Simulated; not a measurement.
# Pd4Nd, PBE: a self-consistent calculation at fixed positions

Program: an electronic-structure code (development build), plane waves with its own PAW datasets. The cell is a known structure type with other elements put in, then strained and with its atoms displaced. It was generated, and needn't be a real material.

## Input

Lengths are in Å, energies in eV and positions fractional. Keys for the starting density, mixing and convergence are left out.

```yaml
crystal:
  lattice:
    - [0.052193, 0.000574, 3.997473]
    - [3.214423, -3.173878, 2.040135]
    - [3.181802, 3.19345, -1.956418]
  atoms:
    - { symbol: Pd, position: [0.414187, 0.793448, 0.596952] }
    - { symbol: Pd, position: [0.232525, 0.390726, 0.796091] }
    - { symbol: Pd, position: [0.613127, 0.189296, 0.382163] }
    - { symbol: Pd, position: [0.759572, 0.608551, 0.197117] }
    - { symbol: Nd, position: [0.001417, 0.986819, 0.004745] }
kpoints:
  mp_grid: { grid: [5, 4, 4], shift: [0.5, 0.5, 0.0] }
magnetization:
  spin_polarized: false
scf:
  occupations: { method: fermi_dirac }
  lower_state_search: "off"
hamiltonian:
  pseudopotentials: { kind: paw }
  xc: pbe
basis:
  ecutwfc: 420
```

## Result

- Free energy: -35223.2531 eV per cell, -7044.6506 eV per atom (its zero depends on the PAW datasets)
- Energy extrapolated to zero smearing: -35222.9641 eV per cell
- Valence electrons: 86
- k-points at the start of the run: 40
- Spin: not polarised

Electrons near each atom are the smooth valence density's integral over a sphere (radii in Å: Pd 1.40, Nd 1.40). The spheres may overlap, only waves up to 11 Å⁻¹ are summed, and the values aren't ionic charges.

| Atom | Electrons |
|---|---|
| Pd 1 | 17.43 |
| Pd 2 | 17.40 |
| Pd 3 | 17.43 |
| Pd 4 | 17.46 |
| Nd 5 | 11.90 |

Long-wave Fourier components of the smooth valence density, as its integral over the cell times exp(-iG·r), in electrons:

| h k l | d, Å | Re | Im |
|---|---|---|---|
| 0 0 1 | 4.526 | -4.24 | -1.60 |
| 0 1 0 | 4.498 | -3.71 | 1.26 |
| 1 1 0 | 3.429 | -2.67 | -0.15 |
| 1 0 0 | 3.385 | -10.9 | 1.75 |
| 1 1 -1 | 3.385 | -1.43 | 2.91 |
| 1 0 -1 | 3.350 | -9.18 | -0.94 |
| 0 1 1 | 3.197 | -4.52 | -1.90 |
| 0 1 -1 | 3.184 | -5.20 | 1.10 |
| 1 1 1 | 2.354 | -5.25 | -0.37 |
| 1 2 0 | 2.346 | 40.9 | 1.63 |
| 1 0 1 | 2.337 | 40.3 | 0.29 |
| 1 2 -1 | 2.329 | -6.69 | 1.49 |
| 1 1 -2 | 2.311 | 39.7 | -2.62 |
| 1 -1 0 | 2.304 | -0.11 | 1.90 |

This state isn't known to be the ground state.
